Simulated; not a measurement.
# O2TiNa, a composed functional: a self-consistent calculation at fixed positions

Program: an electronic-structure code (development build), plane waves with its own PAW datasets. The cell is a known structure type with other elements put in, at an estimated volume. It was generated, and needn't be a real material.

## Input

Lengths are in Å, energies in eV and positions fractional. Keys for the starting density, mixing and convergence are left out.

```yaml
crystal:
  lattice:
    - [0.0, 2.911162, 0.0]
    - [2.712674, -1.455581, 0.0]
    - [-0.719993, 1.455581, -5.329666]
  atoms:
    - { symbol: O, position: [0.278, 0.761, 0.205] }
    - { symbol: O, position: [0.722, 0.239, 0.795] }
    - { symbol: Ti, position: [0.0, 0.0, 0.0], spin: 1.0 }
    - { symbol: Na, position: [0.5, 0.5, 0.5] }
kpoints:
  mp_grid: { grid: [7, 7, 4], shift: [0, 0, 0] }
magnetization:
  spin_polarized: true
scf:
  occupations: { method: fermi_dirac }
hamiltonian:
  pseudopotentials: { kind: paw }
  xc:
    exchange: hjs_pbesol
    correlation: pbesol
    exx: { coeff: 0.185, omega: 0.182 }
basis:
  ecutwfc: 420
```

## Result

- Free energy: -5086.7127 eV per cell, -1271.6782 eV per atom (its zero depends on the PAW datasets)
- Energy extrapolated to zero smearing: -5086.7112 eV per cell
- Valence electrons: 33
- k-points at the start of the run: 99
- Spin: collinear
- Total spin moment of the cell: about 1.0 μB

Electrons near each atom are the smooth valence density's integral over a sphere (radii in Å: O 0.95, Ti 1.40, Na 1.40). The spheres may overlap, only waves up to 11 Å⁻¹ are summed, and the values aren't ionic charges. The spin moments are the program's own, from other spheres that don't overlap.

| Atom | Electrons | Spin moment, μB |
|---|---|---|
| O 1 | 5.78 | 0.01 |
| O 2 | 5.78 | 0.01 |
| Ti 3 | 11.67 | 0.65 |
| Na 4 | 8.57 | 0.00 |

Long-wave Fourier components of the smooth valence density, as its integral over the cell times exp(-iG·r), in electrons:

| h k l | d, Å | Re | Im |
|---|---|---|---|
| 0 0 1 | 5.330 | 5.03 | 0.00 |
| 0 1 0 | 2.688 | 0.80 | 0.00 |
| 0 0 2 | 2.665 | 5.81 | 0.00 |
| 0 1 -1 | 2.541 | 4.90 | 0.00 |
| 1 0 0 | 2.526 | -1.30 | 0.00 |
| 1 -1 1 | 2.526 | -1.30 | 0.00 |
| 1 0 1 | 2.454 | 4.51 | 0.00 |
| 1 -1 0 | 2.454 | 4.51 | 0.00 |
| 0 1 1 | 2.281 | 18.5 | 0.00 |
| 1 0 -1 | 2.143 | 16.8 | 0.00 |
| 1 -1 2 | 2.143 | 16.8 | 0.00 |
| 0 1 -2 | 2.034 | -4.24 | 0.00 |
| 1 0 2 | 2.017 | -2.75 | 0.00 |
| 1 -1 -1 | 2.017 | -2.75 | 0.00 |

This state isn't known to be the ground state.
